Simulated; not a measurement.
# H4PdNa2, PBE: a self-consistent calculation at fixed positions

Program: an electronic-structure code (development build), plane waves with its own PAW datasets. The cell is a known structure type with other elements put in, then strained and with its atoms displaced. It was generated, and needn't be a real material.

## Input

Lengths are in Å, energies in eV and positions fractional. Keys for the starting density, mixing and convergence are left out.

```yaml
crystal:
  lattice:
    - [-2.620495, 2.620391, 3.381161]
    - [2.620396, -2.620516, 3.381182]
    - [2.62049, 2.620512, -3.381258]
  atoms:
    - { symbol: H, position: [0.23936, 0.202136, 0.430348] }
    - { symbol: H, position: [0.206455, 0.788121, 0.982213] }
    - { symbol: H, position: [0.79775, 0.803111, 0.630787] }
    - { symbol: H, position: [0.768993, 0.225052, 0.012848] }
    - { symbol: Pd, position: [0.988721, 0.010073, 0.010313] }
    - { symbol: Na, position: [0.765924, 0.271418, 0.549354] }
    - { symbol: Na, position: [0.239311, 0.706708, 0.475677] }
kpoints:
  mp_grid: { grid: [4, 4, 5], shift: [0.5, 0.5, 0.5] }
magnetization:
  spin_polarized: false
scf:
  occupations: { method: fermi_dirac }
  lower_state_search: "off"
hamiltonian:
  pseudopotentials: { kind: paw }
  xc: pbe
basis:
  ecutwfc: 420
```

## Result

- Free energy: -10010.2895 eV per cell, -1430.0414 eV per atom (its zero depends on the PAW datasets)
- Energy extrapolated to zero smearing: -10010.2895 eV per cell
- Valence electrons: 40
- k-points at the start of the run: 40
- Spin: not polarised

Electrons near each atom are the smooth valence density's integral over a sphere (radii in Å: H 0.66, Pd 1.40, Na 1.40). The spheres may overlap, only waves up to 11 Å⁻¹ are summed, and the values aren't ionic charges.

| Atom | Electrons |
|---|---|
| H 1 | 0.73 |
| H 2 | 0.69 |
| H 3 | 0.85 |
| H 4 | 0.70 |
| Pd 5 | 18.01 |
| Na 6 | 8.26 |
| Na 7 | 8.27 |

Long-wave Fourier components of the smooth valence density, as its integral over the cell times exp(-iG·r), in electrons:

| h k l | d, Å | Re | Im |
|---|---|---|---|
| 0 1 -1 | 4.143 | 14.8 | 0.02 |
| 1 0 -1 | 4.143 | 17.2 | 2.16 |
| 0 1 0 | 4.142 | 12.1 | -1.17 |
| 1 0 0 | 4.142 | 16.0 | 0.97 |
| 1 -1 0 | 3.706 | -0.84 | 2.69 |
| 0 0 1 | 3.706 | -0.29 | 0.54 |
| 1 1 -1 | 3.381 | 2.03 | -0.78 |
| 1 -1 1 | 2.620 | 20.3 | -1.14 |
| 1 -1 -1 | 2.620 | 19.7 | 1.70 |
| 1 1 -2 | 2.498 | 21.8 | 3.62 |
| 0 2 -1 | 2.498 | 21.7 | 2.25 |
| 2 0 -1 | 2.498 | 21.8 | 2.37 |
| 1 1 0 | 2.498 | 21.6 | 0.88 |
| 0 1 -2 | 2.215 | 10.9 | 0.85 |

This state isn't known to be the ground state.
